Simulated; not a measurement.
# P8Bi6C, r2SCAN: a self-consistent calculation at fixed positions

Program: an electronic-structure code (development build), plane waves with its own PAW datasets. The cell is a crystal's, with a point defect. It was generated, and needn't be a real material.

## Input

Lengths are in Å, energies in eV and positions fractional. Keys for the starting density, mixing and convergence are left out.

```yaml
crystal:
  lattice:
    - [-4.634588, 4.76795, 4.155926]
    - [4.598658, -4.699856, 4.051902]
    - [4.239115, 4.304383, -4.087832]
  atoms:
    - { symbol: P, position: [0.149645, 0.129249, 0.176837] }
    - { symbol: P, position: [0.851997, 0.541611, 0.00248] }
    - { symbol: P, position: [0.520956, 0.022953, 0.337398] }
    - { symbol: P, position: [0.02689, 0.855245, 0.480985] }
    - { symbol: P, position: [0.337358, 0.494703, 0.997659] }
    - { symbol: P, position: [0.676635, 0.67038, 0.672884] }
    - { symbol: P, position: [0.998268, 0.341213, 0.527941] }
    - { symbol: P, position: [0.495588, 0.001549, 0.812471] }
    - { symbol: Bi, position: [0.236211, 0.588161, 0.378088] }
    - { symbol: Bi, position: [0.368347, 0.252362, 0.613019] }
    - { symbol: Bi, position: [0.729298, 0.864993, 0.143025] }
    - { symbol: Bi, position: [0.131706, 0.749161, 0.883831] }
    - { symbol: Bi, position: [0.628941, 0.385421, 0.226261] }
    - { symbol: Bi, position: [0.895287, 0.153681, 0.79018] }
    - { symbol: C, position: [0.683244, 0.744221, 0.400648] }
kpoints:
  mp_grid: { grid: [3, 3, 3], shift: [0.0, 0.0, 0.0] }
magnetization:
  spin_polarized: false
scf:
  occupations: { method: fermi_dirac }
  lower_state_search: "off"
hamiltonian:
  pseudopotentials: { kind: paw }
  xc: r2scan
total_charge: 1
basis:
  ecutwfc: 500
```

## Result

- Free energy: -80789.4642 eV per cell, -5385.9643 eV per atom (its zero depends on the PAW datasets)
- Energy extrapolated to zero smearing: -80789.3213 eV per cell
- Valence electrons: 133
- k-points at the start of the run: 14
- Spin: not polarised

Electrons near each atom are the smooth valence density's integral over a sphere (radii in Å: P 1.39, Bi 1.40, C 1.06). The spheres may overlap, only waves up to 11 Å⁻¹ are summed, and the values aren't ionic charges.

| Atom | Electrons |
|---|---|
| P 1 | 4.23 |
| P 2 | 4.25 |
| P 3 | 4.11 |
| P 4 | 4.28 |
| P 5 | 4.27 |
| P 6 | 4.22 |
| P 7 | 4.25 |
| P 8 | 4.18 |
| Bi 9 | 12.63 |
| Bi 10 | 12.73 |
| Bi 11 | 12.75 |
| Bi 12 | 12.70 |
| Bi 13 | 12.68 |
| Bi 14 | 12.66 |
| C 15 | 3.42 |

Long-wave Fourier components of the smooth valence density, as its integral over the cell times exp(-iG·r), in electrons:

| h k l | d, Å | Re | Im |
|---|---|---|---|
| 1 -1 0 | 6.609 | 4.35 | 2.63 |
| 1 0 0 | 6.125 | 0.11 | 1.31 |
| 0 0 1 | 6.051 | 0.24 | -3.77 |
| 0 1 -1 | 6.032 | -3.47 | -0.81 |
| 1 0 -1 | 6.028 | -2.93 | -1.25 |
| 0 1 0 | 5.984 | -3.75 | 1.56 |
| 1 -1 1 | 4.522 | -3.79 | -5.88 |
| 1 -1 -1 | 4.406 | -4.63 | 3.25 |
| 1 1 -1 | 4.104 | 4.43 | -5.17 |
| 2 -1 0 | 3.748 | -14.4 | 22.7 |
| 1 -2 1 | 3.695 | -16.6 | -17.6 |
| 2 -1 -1 | 3.692 | -9.52 | 20.1 |
| 1 -2 0 | 3.652 | 9.51 | 15.3 |
| 1 0 1 | 3.526 | 15.7 | 22.9 |

This state isn't known to be the ground state.
